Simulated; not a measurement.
# YbV2Sb2, HSE06: a self-consistent calculation at fixed positions

Program: an electronic-structure code (development build), plane waves with its own PAW datasets. The cell is a known structure type with other elements put in, at an estimated volume. It was generated, and needn't be a real material.

## Input

Lengths are in Å, energies in eV and positions fractional. Keys for the starting density, mixing and convergence are left out.

```yaml
crystal:
  lattice:
    - [4.574596, 0.0, 0.0]
    - [-2.287298, 3.961719, 0.0]
    - [0.0, 0.0, 7.525524]
  atoms:
    - { symbol: Yb, position: [0.0, 0.0, 0.0], spin: 1.0 }
    - { symbol: V, position: [0.3333, 0.6667, 0.62], spin: 2.0 }
    - { symbol: V, position: [0.6667, 0.3333, 0.38], spin: 2.0 }
    - { symbol: Sb, position: [0.3333, 0.6667, 0.26] }
    - { symbol: Sb, position: [0.6667, 0.3333, 0.74] }
kpoints:
  mp_grid: { grid: [5, 5, 3], shift: [0, 0, 0] }
magnetization:
  spin_polarized: true
scf:
  occupations: { method: fermi_dirac, width: 0.0365 }
hamiltonian:
  pseudopotentials: { kind: paw }
  xc: hse06
basis:
  ecutwfc: 420
```

## Result

- Free energy: -32595.8190 eV per cell, -6519.1638 eV per atom (its zero depends on the PAW datasets)
- Energy extrapolated to zero smearing: -32595.8171 eV per cell
- Valence electrons: 80
- k-points at the start of the run: 24
- Spin: collinear
- Total spin moment of the cell: about 6.0 μB

Electrons near each atom are the smooth valence density's integral over a sphere (radii in Å: Yb 1.40, V 1.40, Sb 1.40). The spheres may overlap, only waves up to 11 Å⁻¹ are summed, and the values aren't ionic charges. The spin moments are the program's own, from other spheres that don't overlap.

| Atom | Electrons | Spin moment, μB |
|---|---|---|
| Yb 1 | 22.01 | -0.01 |
| V 2 | 11.87 | 2.59 |
| V 3 | 11.90 | 2.65 |
| Sb 4 | 13.33 | -0.13 |
| Sb 5 | 13.33 | -0.11 |

Long-wave Fourier components of the smooth valence density, as its integral over the cell times exp(-iG·r), in electrons:

| h k l | d, Å | Re | Im |
|---|---|---|---|
| 0 0 1 | 7.526 | 3.11 | 0.02 |
| 0 1 0 | 3.962 | -1.81 | -0.04 |
| 1 0 0 | 3.962 | -1.83 | -0.01 |
| 1 -1 0 | 3.962 | -1.84 | -0.04 |
| 0 0 2 | 3.763 | -1.28 | -0.01 |
| 0 1 1 | 3.506 | 31.7 | 0.04 |
| 0 1 -1 | 3.506 | 18.7 | 0.04 |
| 1 0 1 | 3.506 | 18.8 | 0.01 |
| 1 0 -1 | 3.506 | 31.7 | 0.00 |
| 1 -1 1 | 3.506 | 31.7 | 0.04 |
| 1 -1 -1 | 3.506 | 18.8 | 0.04 |
| 0 1 2 | 2.728 | 34.8 | -0.02 |
| 0 1 -2 | 2.728 | 11.6 | -0.04 |
| 1 0 2 | 2.728 | 11.6 | -0.04 |

This state isn't known to be the ground state.
